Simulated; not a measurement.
# Pb4V4Cl12, PBE +U: a self-consistent calculation at fixed positions

Program: an electronic-structure code (development build), plane waves with its own PAW datasets. The cell is a crystal's, with a point defect. It was generated, and needn't be a real material.

## Input

Lengths are in Å, energies in eV and positions fractional. Keys for the starting density, mixing and convergence are left out.

```yaml
crystal:
  lattice:
    - [-5.996675, 0.010525, -0.005967]
    - [0.020856, -11.835128, 0.026586]
    - [3.004925, -0.020076, 6.494326]
  atoms:
    - { symbol: Pb, position: [0.379835, 0.37949, 0.76721] }
    - { symbol: Pb, position: [0.370753, 0.878412, 0.769437] }
    - { symbol: Pb, position: [0.628792, 0.130097, 0.241673] }
    - { symbol: Pb, position: [0.606203, 0.625302, 0.24113] }
    - { symbol: V, position: [0.085471, 0.375687, 0.179824], spin: 2.0 }
    - { symbol: Cl, position: [0.090424, 0.880435, 0.170996] }
    - { symbol: V, position: [0.923435, 0.1239, 0.829498], spin: 2.0 }
    - { symbol: V, position: [0.915479, 0.629393, 0.823681], spin: 2.0 }
    - { symbol: V, position: [0.747486, 0.371232, 0.500861], spin: -2.0 }
    - { symbol: Cl, position: [0.747572, 0.879608, 0.502218] }
    - { symbol: Cl, position: [0.245771, 0.130363, 0.499767] }
    - { symbol: Cl, position: [0.251254, 0.61897, 0.506805] }
    - { symbol: Cl, position: [0.755461, 0.995908, 0.002849] }
    - { symbol: Cl, position: [0.753879, 0.502813, 0.004725] }
    - { symbol: Cl, position: [0.269553, 0.254227, 0.016053] }
    - { symbol: Cl, position: [0.244159, 0.74552, 0.98396] }
    - { symbol: Cl, position: [0.251942, 0.000504, 0.004104] }
    - { symbol: Cl, position: [0.249502, 0.488696, 0.991859] }
    - { symbol: Cl, position: [0.769821, 0.257578, 0.011145] }
    - { symbol: Cl, position: [0.762287, 0.752782, 0.014455] }
kpoints:
  mp_grid: { grid: [4, 2, 3], shift: [0.0, 0.5, 0.5] }
magnetization:
  spin_polarized: true
scf:
  occupations: { method: fermi_dirac }
hamiltonian:
  pseudopotentials: { kind: paw }
  xc: pbe
  hubbard:
    sites: [{ species: V, l: d, u_eff: 4.48 }]
    projectors: all-electron-ortho-atomic
basis:
  ecutwfc: 420
```

## Result

- Free energy: -72220.8034 eV per cell, -3611.0402 eV per atom (its zero depends on the PAW datasets)
- Energy extrapolated to zero smearing: -72220.7451 eV per cell
- Valence electrons: 192
- k-points at the start of the run: 12
- Spin: collinear
- Total spin moment of the cell: about 6.0 μB

Electrons near each atom are the smooth valence density's integral over a sphere (radii in Å: Pb 1.40, V 1.40, Cl 1.28). The spheres may overlap, only waves up to 11 Å⁻¹ are summed, and the values aren't ionic charges. The spin moments are the program's own, from other spheres that don't overlap.

| Atom | Electrons | Spin moment, μB |
|---|---|---|
| Pb 1 | 12.03 | 0.00 |
| Pb 2 | 11.96 | 0.01 |
| Pb 3 | 11.95 | 0.01 |
| Pb 4 | 11.92 | 0.01 |
| V 5 | 12.25 | 2.67 |
| Cl 6 | 6.36 | -0.39 |
| V 7 | 12.02 | 2.73 |
| V 8 | 12.07 | 2.65 |
| V 9 | 11.73 | -3.58 |
| Cl 10 | 6.13 | 0.00 |
| Cl 11 | 6.13 | 0.02 |
| Cl 12 | 6.13 | 0.02 |
| Cl 13 | 6.43 | -0.08 |
| Cl 14 | 6.44 | -0.01 |
| Cl 15 | 6.47 | -0.01 |
| Cl 16 | 6.47 | -0.03 |
| Cl 17 | 6.45 | -0.12 |
| Cl 18 | 6.48 | -0.01 |
| Cl 19 | 6.47 | -0.01 |
| Cl 20 | 6.39 | -0.10 |

Long-wave Fourier components of the smooth valence density, as its integral over the cell times exp(-iG·r), in electrons:

| h k l | d, Å | Re | Im |
|---|---|---|---|
| 0 1 0 | 11.835 | -8.57 | -9.05 |
| 0 0 1 | 6.491 | 40.4 | 3.87 |
| 0 2 0 | 5.918 | 0.20 | 1.60 |
| 0 1 1 | 5.702 | -3.18 | 5.87 |
| 0 1 -1 | 5.681 | 7.78 | -0.48 |
| 1 0 -1 | 5.448 | -0.81 | -10.1 |
| 1 0 0 | 5.440 | 2.39 | 6.43 |
| 1 -1 -1 | 4.958 | -2.20 | 4.04 |
| 1 -1 0 | 4.945 | -3.58 | 2.02 |
| 1 1 0 | 4.940 | 0.56 | -4.23 |
| 1 1 -1 | 4.939 | -4.01 | -1.78 |
| 0 2 1 | 4.383 | -7.28 | -3.78 |
| 0 2 -1 | 4.363 | 7.75 | -7.00 |
| 1 -2 -1 | 4.018 | 19.1 | 6.52 |

This state isn't known to be the ground state.
